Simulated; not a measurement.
# CaB6, r2SCAN: a self-consistent calculation at fixed positions

Program: an electronic-structure code (development build), plane waves with its own PAW datasets. The cell is a known structure type with other elements put in, at an estimated volume. It was generated, and needn't be a real material.

## Input

Lengths are in Å, energies in eV and positions fractional. Keys for the starting density, mixing and convergence are left out.

```yaml
crystal:
  lattice:
    - [4.051672, 0.0, 0.0]
    - [0.0, 4.051672, 0.0]
    - [0.0, 0.0, 4.051672]
  atoms:
    - { symbol: Ca, position: [0.0, 0.0, 0.0] }
    - { symbol: B, position: [0.2043, 0.5, 0.5] }
    - { symbol: B, position: [0.5, 0.2043, 0.5] }
    - { symbol: B, position: [0.7957, 0.5, 0.5] }
    - { symbol: B, position: [0.5, 0.7957, 0.5] }
    - { symbol: B, position: [0.5, 0.5, 0.2043] }
    - { symbol: B, position: [0.5, 0.5, 0.7957] }
kpoints:
  mp_grid: { grid: [5, 5, 5], shift: [0.0, 0.0, 0.0] }
magnetization:
  spin_polarized: false
scf:
  occupations: { method: fermi_dirac }
  lower_state_search: "off"
hamiltonian:
  pseudopotentials: { kind: paw }
  xc: r2scan
basis:
  ecutwfc: 500
```

## Result

- Free energy: -2764.1474 eV per cell, -394.8782 eV per atom (its zero depends on the PAW datasets)
- Energy extrapolated to zero smearing: -2764.1415 eV per cell
- Valence electrons: 28
- k-points at the start of the run: 10
- Spin: not polarised

Electrons near each atom are the smooth valence density's integral over a sphere (radii in Å: Ca 1.40, B 1.15). The spheres may overlap, only waves up to 11 Å⁻¹ are summed, and the values aren't ionic charges.

| Atom | Electrons |
|---|---|
| Ca 1 | 8.37 |
| B 2 | 3.81 |
| B 3 | 3.81 |
| B 4 | 3.81 |
| B 5 | 3.81 |
| B 6 | 3.81 |
| B 7 | 3.81 |

Long-wave Fourier components of the smooth valence density, as its integral over the cell times exp(-iG·r), in electrons:

| h k l | d, Å | Re | Im |
|---|---|---|---|
| 0 0 1 | 4.052 | -0.10 | 0.00 |
| 0 1 0 | 4.052 | -0.10 | 0.00 |
| 1 0 0 | 4.052 | -0.10 | 0.00 |
| 0 1 1 | 2.865 | 6.51 | 0.00 |
| 0 1 -1 | 2.865 | 6.51 | 0.00 |
| 1 0 1 | 2.865 | 6.51 | 0.00 |
| 1 0 -1 | 2.865 | 6.51 | 0.00 |
| 1 1 0 | 2.865 | 6.51 | 0.00 |
| 1 -1 0 | 2.865 | 6.51 | 0.00 |
| 1 1 1 | 2.339 | 6.01 | 0.00 |
| 1 1 -1 | 2.339 | 6.01 | 0.00 |
| 1 -1 1 | 2.339 | 6.01 | 0.00 |
| 1 -1 -1 | 2.339 | 6.01 | 0.00 |
| 0 0 2 | 2.026 | 4.96 | 0.00 |

This state isn't known to be the ground state.
